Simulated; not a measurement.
# Rh2O4, PBEsol +U: a self-consistent calculation at fixed positions

Program: an electronic-structure code (development build), plane waves with its own PAW datasets. The cell is a known structure type with other elements put in, at an estimated volume. It was generated, and needn't be a real material.

## Input

Lengths are in Å, energies in eV and positions fractional. Keys for the starting density, mixing and convergence are left out.

```yaml
crystal:
  lattice:
    - [4.55260913, 0.0, 0.0]
    - [0.0, 4.55260913, 0.0]
    - [0.0, 0.0, 2.99266525]
  atoms:
    - { symbol: Rh, position: [0.0, 0.0, 0.0], spin: 1.0 }
    - { symbol: Rh, position: [0.5, 0.5, 0.5], spin: -1.0 }
    - { symbol: O, position: [0.304, 0.304, 0.0] }
    - { symbol: O, position: [0.696, 0.696, 0.0] }
    - { symbol: O, position: [0.804, 0.196, 0.5] }
    - { symbol: O, position: [0.196, 0.804, 0.5] }
kpoints:
  mp_grid: { grid: [4, 4, 6], shift: [0.0, 0.0, 0.0] }
magnetization:
  spin_polarized: true
scf:
  occupations: { method: fermi_dirac, width: 0.0237 }
hamiltonian:
  pseudopotentials: { kind: paw }
  xc: pbesol
  hubbard:
    sites: [{ species: Rh, l: d, u_eff: 3.74 }]
    projectors: all-electron-ortho-atomic
basis:
  ecutwfc: 420
```

## Result

- Free energy: -14910.3911 eV per cell, -2485.0652 eV per atom (its zero depends on the PAW datasets)
- Energy extrapolated to zero smearing: -14910.3882 eV per cell
- Valence electrons: 58
- k-points at the start of the run: 28
- Spin: collinear
- Total spin moment of the cell: about -1.0 μB

Electrons near each atom are the smooth valence density's integral over a sphere (radii in Å: Rh 1.40, O 0.95). The spheres may overlap, only waves up to 11 Å⁻¹ are summed, and the values aren't ionic charges. The spin moments are the program's own, from other spheres that don't overlap.

| Atom | Electrons | Spin moment, μB |
|---|---|---|
| Rh 1 | 17.11 | -0.18 |
| Rh 2 | 17.11 | -0.18 |
| O 3 | 5.69 | -0.12 |
| O 4 | 5.69 | -0.12 |
| O 5 | 5.69 | -0.12 |
| O 6 | 5.69 | -0.12 |

Long-wave Fourier components of the smooth valence density, as its integral over the cell times exp(-iG·r), in electrons:

| h k l | d, Å | Re | Im |
|---|---|---|---|
| 1 1 0 | 3.219 | 24.1 | 0.00 |
| 1 -1 0 | 3.219 | 24.1 | 0.00 |
| 0 1 1 | 2.501 | 12.7 | 0.00 |
| 0 1 -1 | 2.501 | 12.7 | 0.00 |
| 1 0 1 | 2.501 | 12.7 | 0.00 |
| 1 0 -1 | 2.501 | 12.7 | 0.00 |
| 0 2 0 | 2.276 | 5.19 | 0.00 |
| 2 0 0 | 2.276 | 5.19 | 0.00 |
| 1 1 1 | 2.192 | -11.8 | 0.00 |
| 1 1 -1 | 2.192 | -11.8 | 0.00 |
| 1 -1 1 | 2.192 | 11.8 | 0.00 |
| 1 -1 -1 | 2.192 | 11.8 | 0.00 |
| 1 2 0 | 2.036 | 7.24 | 0.00 |
| 1 -2 0 | 2.036 | -7.24 | 0.00 |

This state isn't known to be the ground state.
